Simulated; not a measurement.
# Au4Eu2Si4, PBE: a self-consistent calculation at fixed positions

Program: an electronic-structure code (development build), plane waves with its own PAW datasets. The cell is strained, with displaced atoms. It was generated, and needn't be a real material.

## Input

Lengths are in Å, energies in eV and positions fractional. Keys for the starting density, mixing and convergence are left out.

```yaml
crystal:
  lattice:
    - [-2.245279, 6.580479, 5.05215]
    - [4.184657, -0.109459, 0.009676]
    - [2.02636, 2.085629, -5.007092]
  atoms:
    - { symbol: Au, position: [0.375625, 0.257916, 0.90126] }
    - { symbol: Au, position: [0.879073, 0.262329, 0.380085] }
    - { symbol: Au, position: [0.131285, 0.770873, 0.605121] }
    - { symbol: Au, position: [0.625978, 0.772349, 0.122612] }
    - { symbol: Eu, position: [0.013015, 0.029713, 0.00683], spin: 7.0 }
    - { symbol: Eu, position: [0.495594, 0.025367, 0.520597], spin: -7.0 }
    - { symbol: Si, position: [0.202221, 0.387554, 0.416876] }
    - { symbol: Si, position: [0.680893, 0.374978, 0.882867] }
    - { symbol: Si, position: [0.299835, 0.605813, 0.099317] }
    - { symbol: Si, position: [0.823895, 0.599298, 0.597812] }
kpoints:
  mp_grid: { grid: [3, 5, 4], shift: [0.0, 0.5, 0.5] }
magnetization:
  spin_polarized: true
scf:
  occupations: { method: fermi_dirac }
hamiltonian:
  pseudopotentials: { kind: paw }
  xc: pbe
basis:
  ecutwfc: 420
```

## Result

- Free energy: -72677.9272 eV per cell, -7267.7927 eV per atom (its zero depends on the PAW datasets)
- Energy extrapolated to zero smearing: -72677.8190 eV per cell
- Valence electrons: 126
- k-points at the start of the run: 30
- Spin: collinear
- Total spin moment of the cell: about 0.1 μB

Electrons near each atom are the smooth valence density's integral over a sphere (radii in Å: Au 1.40, Eu 1.40, Si 1.40). The spheres may overlap, only waves up to 11 Å⁻¹ are summed, and the values aren't ionic charges. The spin moments are the program's own, from other spheres that don't overlap.

| Atom | Electrons | Spin moment, μB |
|---|---|---|
| Au 1 | 18.07 | 0.00 |
| Au 2 | 18.02 | 0.00 |
| Au 3 | 18.10 | 0.00 |
| Au 4 | 18.00 | 0.00 |
| Eu 5 | 14.84 | 6.60 |
| Eu 6 | 14.87 | -6.54 |
| Si 7 | 3.87 | 0.00 |
| Si 8 | 3.69 | 0.00 |
| Si 9 | 3.79 | 0.00 |
| Si 10 | 3.74 | 0.00 |

Long-wave Fourier components of the smooth valence density, as its integral over the cell times exp(-iG·r), in electrons:

| h k l | d, Å | Re | Im |
|---|---|---|---|
| 1 0 0 | 7.981 | -0.16 | -2.71 |
| 0 0 1 | 5.270 | -0.05 | -1.39 |
| 1 0 -1 | 5.023 | -33.4 | 1.85 |
| 2 0 0 | 3.991 | 17.6 | -1.16 |
| 1 0 1 | 3.960 | 12.6 | -2.53 |
| 0 1 0 | 3.866 | 19.3 | -4.57 |
| 1 -1 -1 | 3.853 | 19.6 | 6.06 |
| 1 -1 0 | 3.774 | -0.63 | -0.74 |
| 2 0 -1 | 3.660 | 0.12 | -1.06 |
| 0 1 1 | 3.624 | 0.65 | -1.43 |
| 2 -1 -1 | 3.333 | 0.90 | -5.62 |
| 1 1 0 | 3.245 | -0.54 | -1.64 |
| 2 -1 0 | 3.087 | -23.6 | -1.01 |
| 1 1 1 | 2.933 | -23.4 | 0.96 |

This state isn't known to be the ground state.
